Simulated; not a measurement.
# O8Y2V2, r2SCAN: a self-consistent calculation at fixed positions

Program: an electronic-structure code (development build), plane waves with its own PAW datasets. The cell is a known structure type with other elements put in, at an estimated volume. It was generated, and needn't be a real material.

## Input

Lengths are in Å, energies in eV and positions fractional. Keys for the starting density, mixing and convergence are left out.

```yaml
crystal:
  lattice:
    - [-3.612398, 3.612398, 3.188005]
    - [3.612398, -3.612398, 3.188005]
    - [3.612398, 3.612398, -3.188005]
  atoms:
    - { symbol: O, position: [0.54, 0.35, 0.19] }
    - { symbol: O, position: [0.1, 0.41, 0.31] }
    - { symbol: O, position: [0.16, 0.35, 0.81] }
    - { symbol: O, position: [0.1, 0.79, 0.69] }
    - { symbol: O, position: [0.21, 0.9, 0.31] }
    - { symbol: O, position: [0.65, 0.46, 0.81] }
    - { symbol: O, position: [0.59, 0.9, 0.69] }
    - { symbol: O, position: [0.65, 0.84, 0.19] }
    - { symbol: "Y", position: [0.0, 0.0, 0.0] }
    - { symbol: "Y", position: [0.75, 0.25, 0.5] }
    - { symbol: V, position: [0.5, 0.5, 0.0] }
    - { symbol: V, position: [0.25, 0.75, 0.5] }
kpoints:
  mp_grid: { grid: [4, 4, 4], shift: [0.5, 0.5, 0.5] }
magnetization:
  spin_polarized: false
scf:
  occupations: { method: fermi_dirac, width: 0.0139 }
  lower_state_search: "off"
hamiltonian:
  pseudopotentials: { kind: paw }
  xc: r2scan
basis:
  ecutwfc: 500
```

## Result

- Free energy: -18119.9454 eV per cell, -1509.9955 eV per atom (its zero depends on the PAW datasets)
- Energy extrapolated to zero smearing: -18119.9454 eV per cell
- Valence electrons: 96
- k-points at the start of the run: 11
- Spin: not polarised

Electrons near each atom are the smooth valence density's integral over a sphere (radii in Å: O 0.95, Y 1.40, V 1.40). The spheres may overlap, only waves up to 11 Å⁻¹ are summed, and the values aren't ionic charges.

| Atom | Electrons |
|---|---|
| O 1 | 5.79 |
| O 2 | 5.79 |
| O 3 | 5.79 |
| O 4 | 5.79 |
| O 5 | 5.79 |
| O 6 | 5.79 |
| O 7 | 5.79 |
| O 8 | 5.79 |
| Y 9 | 8.71 |
| Y 10 | 8.71 |
| V 11 | 15.39 |
| V 12 | 15.39 |

Long-wave Fourier components of the smooth valence density, as its integral over the cell times exp(-iG·r), in electrons:

| h k l | d, Å | Re | Im |
|---|---|---|---|
| 0 1 0 | 4.781 | -5.98 | 5.98 |
| 0 1 -1 | 4.781 | -5.98 | -5.98 |
| 1 0 0 | 4.781 | -5.98 | -5.98 |
| 1 0 -1 | 4.781 | -5.98 | 5.98 |
| 1 -1 1 | 3.612 | 35.9 | 0.00 |
| 1 -1 -1 | 3.612 | 35.9 | 0.00 |
| 0 1 1 | 2.882 | -8.89 | -8.89 |
| 0 1 -2 | 2.882 | -8.89 | 8.89 |
| 1 0 1 | 2.882 | -8.89 | 8.89 |
| 1 0 -2 | 2.882 | -8.89 | -8.89 |
| 1 -2 0 | 2.882 | -8.89 | 8.89 |
| 1 -2 1 | 2.882 | -8.89 | -8.89 |
| 2 -1 0 | 2.882 | -8.89 | 8.89 |
| 2 -1 -1 | 2.882 | -8.89 | -8.89 |

This state isn't known to be the ground state.
